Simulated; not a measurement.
# Bi2P2, PBE: a self-consistent calculation at fixed positions

Program: an electronic-structure code (development build), plane waves with its own PAW datasets. The cell is a known structure type with other elements put in, then strained and with its atoms displaced. It was generated, and needn't be a real material.

## Input

Lengths are in Å, energies in eV and positions fractional. Keys for the starting density, mixing and convergence are left out.

```yaml
crystal:
  lattice:
    - [1.78219, 3.172207, 0.001019]
    - [-1.834247, 3.202262, 0.053122]
    - [-0.101911, 0.06114, 7.186553]
  atoms:
    - { symbol: Bi, position: [0.014041, 0.994434, 0.998416] }
    - { symbol: Bi, position: [0.017669, 0.025093, 0.4906] }
    - { symbol: P, position: [0.364246, 0.329452, 0.267671] }
    - { symbol: P, position: [0.652881, 0.667623, 0.750406] }
kpoints:
  mp_grid: { grid: [6, 6, 3], shift: [0.0, 0.0, 0.5] }
magnetization:
  spin_polarized: false
scf:
  occupations: { method: cold, width: 0.2215 }
  lower_state_search: "off"
hamiltonian:
  pseudopotentials: { kind: paw }
  xc: pbe
basis:
  ecutwfc: 420
```

## Result

- Free energy: -26302.4706 eV per cell, -6575.6176 eV per atom (its zero depends on the PAW datasets)
- Energy extrapolated to zero smearing: -26302.4721 eV per cell
- Valence electrons: 40
- k-points at the start of the run: 56
- Spin: not polarised

Electrons near each atom are the smooth valence density's integral over a sphere (radii in Å: Bi 1.40, P 1.39). The spheres may overlap, only waves up to 11 Å⁻¹ are summed, and the values aren't ionic charges.

| Atom | Electrons |
|---|---|
| Bi 1 | 12.88 |
| Bi 2 | 12.97 |
| P 3 | 4.67 |
| P 4 | 4.58 |

Long-wave Fourier components of the smooth valence density, as its integral over the cell times exp(-iG·r), in electrons:

| h k l | d, Å | Re | Im |
|---|---|---|---|
| 0 0 1 | 7.184 | -0.43 | -0.60 |
| 0 0 2 | 3.592 | 13.6 | 1.86 |
| 1 1 0 | 3.187 | 14.9 | -2.57 |
| 0 1 0 | 3.166 | 14.6 | -1.03 |
| 1 0 0 | 3.123 | 13.9 | -1.50 |
| 0 1 1 | 2.933 | -2.87 | 1.24 |
| 1 1 1 | 2.931 | 3.37 | 0.93 |
| 1 1 -1 | 2.895 | -2.60 | 1.90 |
| 1 0 -1 | 2.881 | 2.76 | 0.55 |
| 0 1 -1 | 2.863 | 3.06 | 1.99 |
| 1 0 1 | 2.847 | -2.40 | 0.09 |
| 0 1 2 | 2.415 | 13.1 | -0.04 |
| 1 1 2 | 2.404 | 12.4 | -1.20 |
| 0 0 3 | 2.394 | 0.38 | -0.93 |

This state isn't known to be the ground state.
